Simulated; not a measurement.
# Sm4Te4S4, LDA: a self-consistent calculation at fixed positions

Program: an electronic-structure code (development build), plane waves with its own PAW datasets. The cell is a known structure type with other elements put in, at an estimated volume. It was generated, and needn't be a real material.

## Input

Lengths are in Å, energies in eV and positions fractional. Keys for the starting density, mixing and convergence are left out.

```yaml
crystal:
  lattice:
    - [18.083478, 0.0, 0.0]
    - [0.0, 4.072888, 0.0]
    - [0.0, 0.0, 4.12773]
  atoms:
    - { symbol: Sm, position: [0.35431, 0.25, 0.23588] }
    - { symbol: Sm, position: [0.14569, 0.75, 0.73588] }
    - { symbol: Sm, position: [0.85431, 0.25, 0.26412] }
    - { symbol: Sm, position: [0.64569, 0.75, 0.76412] }
    - { symbol: Te, position: [0.49875, 0.25, 0.78565] }
    - { symbol: Te, position: [0.00125, 0.75, 0.28565] }
    - { symbol: Te, position: [0.99875, 0.25, 0.71435] }
    - { symbol: Te, position: [0.50125, 0.75, 0.21435] }
    - { symbol: S, position: [0.18609, 0.25, 0.26366] }
    - { symbol: S, position: [0.31391, 0.75, 0.76366] }
    - { symbol: S, position: [0.68609, 0.25, 0.23634] }
    - { symbol: S, position: [0.81391, 0.75, 0.73634] }
kpoints:
  mp_grid: { grid: [1, 5, 4], shift: [0.5, 0.5, 0.0] }
magnetization:
  spin_polarized: false
scf:
  occupations: { method: fermi_dirac, width: 0.0221 }
  lower_state_search: "off"
hamiltonian:
  pseudopotentials: { kind: paw }
  xc: lda
basis:
  ecutwfc: 420
```

## Result

- Free energy: -62978.2668 eV per cell, -5248.1889 eV per atom (its zero depends on the PAW datasets)
- Energy extrapolated to zero smearing: -62978.0726 eV per cell
- Valence electrons: 152
- k-points at the start of the run: 9
- Spin: not polarised

Electrons near each atom are the smooth valence density's integral over a sphere (radii in Å: Sm 1.40, Te 1.40, S 1.32). The spheres may overlap, only waves up to 11 Å⁻¹ are summed, and the values aren't ionic charges.

| Atom | Electrons |
|---|---|
| Sm 1 | 13.63 |
| Sm 2 | 13.63 |
| Sm 3 | 13.63 |
| Sm 4 | 13.63 |
| Te 5 | 14.29 |
| Te 6 | 14.29 |
| Te 7 | 14.29 |
| Te 8 | 14.29 |
| S 9 | 5.24 |
| S 10 | 5.24 |
| S 11 | 5.24 |
| S 12 | 5.24 |

Long-wave Fourier components of the smooth valence density, as its integral over the cell times exp(-iG·r), in electrons:

| h k l | d, Å | Re | Im |
|---|---|---|---|
| 2 0 0 | 9.042 | 29.0 | 0.00 |
| 4 0 0 | 4.521 | 7.75 | 0.00 |
| 1 0 1 | 4.024 | -13.2 | 0.00 |
| 1 0 -1 | 4.024 | -13.2 | 0.00 |
| 2 0 1 | 3.755 | 29.0 | 0.00 |
| 2 0 -1 | 3.755 | -29.0 | 0.00 |
| 2 1 0 | 3.713 | 30.3 | 0.00 |
| 2 -1 0 | 3.713 | -30.3 | 0.00 |
| 3 0 1 | 3.406 | -4.92 | 0.00 |
| 3 0 -1 | 3.406 | -4.92 | 0.00 |
| 4 0 1 | 3.048 | -7.59 | 0.00 |
| 4 0 -1 | 3.048 | 7.59 | 0.00 |
| 4 1 0 | 3.026 | -5.30 | 0.00 |
| 4 -1 0 | 3.026 | 5.30 | 0.00 |

This state isn't known to be the ground state.
